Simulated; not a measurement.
# RhGa2Li, PBE: a self-consistent calculation at fixed positions

Program: an electronic-structure code (development build), plane waves with its own PAW datasets. The cell is strained, with displaced atoms. It was generated, and needn't be a real material.

## Input

Lengths are in Å, energies in eV and positions fractional. Keys for the starting density, mixing and convergence are left out.

```yaml
crystal:
  lattice:
    - [-0.022807, 2.925991, 3.154236]
    - [2.979064, 0.028439, 3.10299]
    - [3.051092, 2.946772, -0.043589]
  atoms:
    - { symbol: Rh, position: [0.501643, 0.457469, 0.50797] }
    - { symbol: Ga, position: [0.168312, 0.338857, 0.26497] }
    - { symbol: Ga, position: [0.752768, 0.756755, 0.733681] }
    - { symbol: Li, position: [0.980821, 0.948834, 0.029967] }
kpoints:
  mp_grid: { grid: [5, 5, 5], shift: [0.5, 0.0, 0.5] }
magnetization:
  spin_polarized: false
scf:
  occupations: { method: fermi_dirac }
  lower_state_search: "off"
hamiltonian:
  pseudopotentials: { kind: paw }
  xc: pbe
basis:
  ecutwfc: 420
```

## Result

- Free energy: -14174.9668 eV per cell, -3543.7417 eV per atom (its zero depends on the PAW datasets)
- Energy extrapolated to zero smearing: -14174.9453 eV per cell
- Valence electrons: 46
- k-points at the start of the run: 63
- Spin: not polarised

Electrons near each atom are the smooth valence density's integral over a sphere (radii in Å: Rh 1.40, Ga 1.40, Li 1.40). The spheres may overlap, only waves up to 11 Å⁻¹ are summed, and the values aren't ionic charges.

| Atom | Electrons |
|---|---|
| Rh 1 | 16.48 |
| Ga 2 | 12.32 |
| Ga 3 | 12.26 |
| Li 4 | 3.29 |

Long-wave Fourier components of the smooth valence density, as its integral over the cell times exp(-iG·r), in electrons:

| h k l | d, Å | Re | Im |
|---|---|---|---|
| 0 0 1 | 3.549 | -12.1 | 0.20 |
| 1 0 0 | 3.514 | -5.06 | 1.67 |
| 1 1 1 | 3.485 | -8.02 | -2.06 |
| 0 1 0 | 3.440 | -14.3 | -1.05 |
| 1 1 0 | 3.149 | -6.03 | 4.71 |
| 0 1 1 | 3.025 | -3.89 | 7.64 |
| 1 0 1 | 2.922 | -4.75 | -5.21 |
| 1 0 -1 | 2.216 | 22.7 | 4.14 |
| 1 2 1 | 2.149 | 20.7 | -0.53 |
| 2 1 1 | 2.145 | 22.7 | 4.83 |
| 0 1 -1 | 2.139 | 22.0 | -1.32 |
| 1 1 2 | 2.119 | 22.8 | 0.60 |
| 1 -1 0 | 2.084 | 18.7 | 4.23 |
| 1 1 -1 | 1.896 | -3.22 | -1.08 |

This state isn't known to be the ground state.
